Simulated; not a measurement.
# Y6C8, PBE: a self-consistent calculation at fixed positions

Program: an electronic-structure code (development build), plane waves with its own PAW datasets. The cell is a known structure type with other elements put in, then strained and with its atoms displaced. It was generated, and needn't be a real material.

## Input

Lengths are in Å, energies in eV and positions fractional. Keys for the starting density, mixing and convergence are left out.

```yaml
crystal:
  lattice:
    - [7.131891, -0.027634, -0.036637]
    - [-0.014021, 3.531064, 0.029222]
    - [-0.051931, 0.081635, 10.143811]
  atoms:
    - { symbol: "Y", position: [0.500533, 0.509521, 0.19912] }
    - { symbol: "Y", position: [0.004936, 0.509685, 0.207413] }
    - { symbol: "Y", position: [0.989369, 0.50489, 0.798436] }
    - { symbol: "Y", position: [0.511269, 0.508761, 0.808375] }
    - { symbol: "Y", position: [0.244093, 0.999478, 0.459316] }
    - { symbol: "Y", position: [0.755287, 0.021592, 0.542479] }
    - { symbol: C, position: [0.235593, 0.989287, 0.008696] }
    - { symbol: C, position: [0.766216, 0.040419, 0.001131] }
    - { symbol: C, position: [0.517755, 0.509014, 0.563015] }
    - { symbol: C, position: [0.011927, 0.504048, 0.557983] }
    - { symbol: C, position: [0.988382, 0.519302, 0.436575] }
    - { symbol: C, position: [0.518589, 0.495606, 0.429176] }
    - { symbol: C, position: [0.256278, 0.018256, 0.224532] }
    - { symbol: C, position: [0.747991, 0.981796, 0.790715] }
kpoints:
  mp_grid: { grid: [3, 5, 2], shift: [0.5, 0.0, 0.5] }
magnetization:
  spin_polarized: false
scf:
  occupations: { method: fermi_dirac }
  lower_state_search: "off"
hamiltonian:
  pseudopotentials: { kind: paw }
  xc: pbe
basis:
  ecutwfc: 420
```

## Result

- Free energy: -25095.0462 eV per cell, -1792.5033 eV per atom (its zero depends on the PAW datasets)
- Energy extrapolated to zero smearing: -25094.9425 eV per cell
- Valence electrons: 98
- k-points at the start of the run: 15
- Spin: not polarised

Electrons near each atom are the smooth valence density's integral over a sphere (radii in Å: Y 1.40, C 1.06). The spheres may overlap, only waves up to 11 Å⁻¹ are summed, and the values aren't ionic charges.

| Atom | Electrons |
|---|---|
| Y 1 | 8.89 |
| Y 2 | 8.89 |
| Y 3 | 8.88 |
| Y 4 | 8.87 |
| Y 5 | 8.96 |
| Y 6 | 9.00 |
| C 7 | 3.10 |
| C 8 | 3.12 |
| C 9 | 4.13 |
| C 10 | 4.42 |
| C 11 | 4.44 |
| C 12 | 4.12 |
| C 13 | 3.57 |
| C 14 | 3.61 |

Long-wave Fourier components of the smooth valence density, as its integral over the cell times exp(-iG·r), in electrons:

| h k l | d, Å | Re | Im |
|---|---|---|---|
| 0 0 1 | 10.142 | -11.9 | -0.77 |
| 1 0 0 | 7.131 | 1.20 | 1.87 |
| 1 0 -1 | 5.862 | 11.9 | -0.21 |
| 1 0 1 | 5.806 | -13.9 | 0.13 |
| 0 0 2 | 5.071 | -2.40 | 1.49 |
| 1 0 -2 | 4.153 | -2.61 | 0.16 |
| 1 0 2 | 4.113 | 3.80 | -0.08 |
| 2 0 0 | 3.566 | 12.3 | -1.62 |
| 0 1 0 | 3.531 | -12.6 | 0.45 |
| 0 0 3 | 3.381 | -28.5 | 1.10 |
| 2 0 -1 | 3.375 | 2.98 | 1.43 |
| 2 0 1 | 3.353 | 2.85 | 0.74 |
| 0 1 1 | 3.351 | -2.92 | 0.46 |
| 0 1 -1 | 3.318 | -2.59 | 0.05 |

This state isn't known to be the ground state.
